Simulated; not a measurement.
# Ag2Hg2As2S6, r2SCAN: a self-consistent calculation at fixed positions

Program: an electronic-structure code (development build), plane waves with its own PAW datasets. The cell matches entry 9000870 of the Crystallography Open Database, at 1.006 times its volume per atom.

## Input

Lengths are in Å, energies in eV and positions fractional. Keys for the starting density, mixing and convergence are left out.

```yaml
crystal:
  lattice:
    - [-7.747492, 0.0, 0.0]
    - [-1.414959, -5.653806, 3.012394]
    - [-1.414959, 5.653806, 3.012394]
  atoms:
    - { symbol: Ag, position: [0.75, 0.9779, 0.0221] }
    - { symbol: Ag, position: [0.25, 0.0221, 0.9779] }
    - { symbol: Hg, position: [0.2109, 0.7083, 0.3415] }
    - { symbol: Hg, position: [0.7109, 0.3415, 0.7083] }
    - { symbol: As, position: [0.7126, 0.6672, 0.3718] }
    - { symbol: As, position: [0.2126, 0.3718, 0.6672] }
    - { symbol: S, position: [0.5786, 0.4229, 0.4407] }
    - { symbol: S, position: [0.0786, 0.4407, 0.4229] }
    - { symbol: S, position: [0.0172, 0.1856, 0.7538] }
    - { symbol: S, position: [0.5172, 0.7538, 0.1856] }
    - { symbol: S, position: [0.5631, 0.0225, 0.7669] }
    - { symbol: S, position: [0.0631, 0.7669, 0.0225] }
kpoints:
  mp_grid: { grid: [3, 4, 4], shift: [0.0, 0.0, 0.0] }
magnetization:
  spin_polarized: false
scf:
  occupations: { method: fermi_dirac }
  lower_state_search: "off"
hamiltonian:
  pseudopotentials: { kind: paw }
  xc: r2scan
basis:
  ecutwfc: 500
```

## Result

- Free energy: -58029.8643 eV per cell, -4835.8220 eV per atom (its zero depends on the PAW datasets)
- Energy extrapolated to zero smearing: -58029.8642 eV per cell
- Valence electrons: 144
- k-points at the start of the run: 17
- Spin: not polarised

Electrons near each atom are the smooth valence density's integral over a sphere (radii in Å: Ag 1.40, Hg 1.40, As 1.40, S 1.32). The spheres may overlap, only waves up to 11 Å⁻¹ are summed, and the values aren't ionic charges.

| Atom | Electrons |
|---|---|
| Ag 1 | 18.01 |
| Ag 2 | 18.01 |
| Hg 3 | 18.59 |
| Hg 4 | 18.59 |
| As 5 | 14.13 |
| As 6 | 14.13 |
| S 7 | 5.40 |
| S 8 | 5.40 |
| S 9 | 5.35 |
| S 10 | 5.35 |
| S 11 | 5.39 |
| S 12 | 5.39 |

Long-wave Fourier components of the smooth valence density, as its integral over the cell times exp(-iG·r), in electrons:

| h k l | d, Å | Re | Im |
|---|---|---|---|
| 0 1 -1 | 5.654 | 2.28 | 0.00 |
| 0 0 1 | 5.317 | 2.40 | 4.51 |
| 0 1 0 | 5.317 | 2.40 | 4.51 |
| 1 0 1 | 5.301 | -4.81 | 1.60 |
| 1 1 0 | 5.301 | 4.81 | -1.60 |
| 1 1 -1 | 4.401 | -6.35 | 3.01 |
| 1 -1 1 | 4.401 | 6.35 | -3.01 |
| 1 0 -1 | 3.631 | 6.12 | 0.41 |
| 1 -1 0 | 3.631 | -6.12 | -0.41 |
| 2 0 1 | 3.616 | -4.32 | 11.2 |
| 2 1 0 | 3.616 | -4.32 | 11.2 |
| 2 0 0 | 3.506 | -57.3 | -34.4 |
| 0 1 -2 | 3.195 | 56.1 | 11.9 |
| 0 2 -1 | 3.195 | 56.1 | -11.9 |

This state isn't known to be the ground state.
